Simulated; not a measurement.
# CoS4Mo2, PBE: a self-consistent calculation at fixed positions

Program: an electronic-structure code (development build), plane waves with its own PAW datasets. The cell is strained, with displaced atoms. It was generated, and needn't be a real material.

## Input

Lengths are in Å, energies in eV and positions fractional. Keys for the starting density, mixing and convergence are left out.

```yaml
crystal:
  lattice:
    - [-0.155383, 3.359128, -0.077734]
    - [3.74865, -1.977202, 5.160796]
    - [2.828743, -0.012724, -5.119228]
  atoms:
    - { symbol: Co, position: [0.973412, 0.994687, 0.992049] }
    - { symbol: S, position: [0.380021, 0.735295, 0.025351] }
    - { symbol: S, position: [0.638832, 0.269348, 0.973324] }
    - { symbol: S, position: [0.108577, 0.211361, 0.440222] }
    - { symbol: S, position: [0.914111, 0.792404, 0.567574] }
    - { symbol: Mo, position: [0.251657, 0.511368, 0.306096] }
    - { symbol: Mo, position: [0.74501, 0.479746, 0.684536] }
kpoints:
  mp_grid: { grid: [6, 3, 4], shift: [0.5, 0.0, 0.5] }
magnetization:
  spin_polarized: false
scf:
  occupations: { method: fermi_dirac }
  lower_state_search: "off"
hamiltonian:
  pseudopotentials: { kind: paw }
  xc: pbe
basis:
  ecutwfc: 420
```

## Result

- Free energy: -18650.2449 eV per cell, -2664.3207 eV per atom (its zero depends on the PAW datasets)
- Energy extrapolated to zero smearing: -18650.1655 eV per cell
- Valence electrons: 69
- k-points at the start of the run: 36
- Spin: not polarised

Electrons near each atom are the smooth valence density's integral over a sphere (radii in Å: Co 1.39, S 1.32, Mo 1.40). The spheres may overlap, only waves up to 11 Å⁻¹ are summed, and the values aren't ionic charges.

| Atom | Electrons |
|---|---|
| Co 1 | 16.87 |
| S 2 | 5.48 |
| S 3 | 5.48 |
| S 4 | 5.66 |
| S 5 | 5.61 |
| Mo 6 | 12.85 |
| Mo 7 | 12.91 |

Long-wave Fourier components of the smooth valence density, as its integral over the cell times exp(-iG·r), in electrons:

| h k l | d, Å | Re | Im |
|---|---|---|---|
| 0 1 0 | 5.667 | -6.23 | -0.13 |
| 0 0 1 | 5.277 | 7.34 | 0.76 |
| 0 1 -1 | 5.116 | 20.3 | -0.19 |
| 1 -1 0 | 3.304 | 12.4 | 1.70 |
| 0 1 1 | 3.229 | 17.5 | 1.67 |
| 1 0 0 | 3.121 | 13.0 | 2.06 |
| 0 2 -1 | 3.119 | 10.2 | 0.31 |
| 0 1 -2 | 2.922 | 19.4 | -1.25 |
| 1 0 -1 | 2.904 | 20.9 | 1.50 |
| 1 -1 1 | 2.903 | 21.6 | 2.74 |
| 0 2 0 | 2.833 | 17.7 | 1.88 |
| 1 -1 -1 | 2.708 | -7.76 | 1.88 |
| 1 -2 1 | 2.663 | 5.32 | 1.65 |
| 1 -2 0 | 2.646 | 15.6 | 1.06 |

This state isn't known to be the ground state.
